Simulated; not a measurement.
# Pd2Sb2Mn2S, a composed functional: a self-consistent calculation at fixed positions

Program: an electronic-structure code (development build), plane waves with its own PAW datasets. The cell is a crystal's, with a point defect. It was generated, and needn't be a real material.

## Input

Lengths are in Å, energies in eV and positions fractional. Keys for the starting density, mixing and convergence are left out.

```yaml
crystal:
  lattice:
    - [-3.346891, 6.734522, 3.258258]
    - [3.162312, -0.070639, 3.214956]
    - [3.103932, 3.251911, -0.012259]
  atoms:
    - { symbol: Pd, position: [0.251046, 0.754679, 0.491969] }
    - { symbol: Pd, position: [0.746807, 0.201103, 0.508062] }
    - { symbol: Sb, position: [0.962521, 0.006823, 0.01388] }
    - { symbol: Sb, position: [0.478126, 0.477698, 0.992558] }
    - { symbol: Mn, position: [0.115897, 0.378328, 0.234299] }
    - { symbol: Mn, position: [0.614906, 0.86223, 0.220796] }
    - { symbol: S, position: [0.368425, 0.155862, 0.646942] }
kpoints:
  mp_grid: { grid: [3, 5, 5], shift: [0.5, 0.5, 0.0] }
magnetization:
  spin_polarized: false
scf:
  occupations: { method: gaussian, width: 0.1 }
  lower_state_search: "off"
hamiltonian:
  pseudopotentials: { kind: paw }
  xc: { exchange: { slater: 0.14, pbe: 0.86 }, correlation: vwn5 }
basis:
  ecutwfc: 420
```

## Result

- Free energy: -35763.5604 eV per cell, -5109.0801 eV per atom (its zero depends on the PAW datasets)
- Energy extrapolated to zero smearing: -35763.5225 eV per cell
- Valence electrons: 102
- k-points at the start of the run: 38
- Spin: not polarised

Electrons near each atom are the smooth valence density's integral over a sphere (radii in Å: Pd 1.40, Sb 1.40, Mn 1.40, S 1.32). The spheres may overlap, only waves up to 11 Å⁻¹ are summed, and the values aren't ionic charges.

| Atom | Electrons |
|---|---|
| Pd 1 | 17.24 |
| Pd 2 | 17.16 |
| Sb 3 | 13.06 |
| Sb 4 | 13.18 |
| Mn 5 | 14.24 |
| Mn 6 | 14.35 |
| S 7 | 5.35 |

Long-wave Fourier components of the smooth valence density, as its integral over the cell times exp(-iG·r), in electrons:

| h k l | d, Å | Re | Im |
|---|---|---|---|
| 1 0 0 | 7.641 | -4.25 | -2.59 |
| 1 0 1 | 3.932 | 1.77 | -0.14 |
| 0 1 0 | 3.904 | 5.88 | -3.49 |
| 2 0 0 | 3.821 | -5.23 | -12.6 |
| 0 1 1 | 3.796 | -0.64 | 1.38 |
| 1 -1 0 | 3.786 | -5.96 | 26.4 |
| 0 0 1 | 3.698 | -4.97 | -20.7 |
| 1 1 1 | 3.678 | -9.94 | 20.0 |
| 2 0 1 | 3.325 | 19.5 | -0.84 |
| 1 1 0 | 3.232 | 17.7 | 6.42 |
| 1 -1 -1 | 3.177 | 18.0 | 3.21 |
| 2 -1 0 | 3.041 | -7.42 | 5.52 |
| 2 1 1 | 2.979 | 3.01 | -0.79 |
| 1 0 -1 | 2.938 | 0.03 | 5.09 |

This state isn't known to be the ground state.
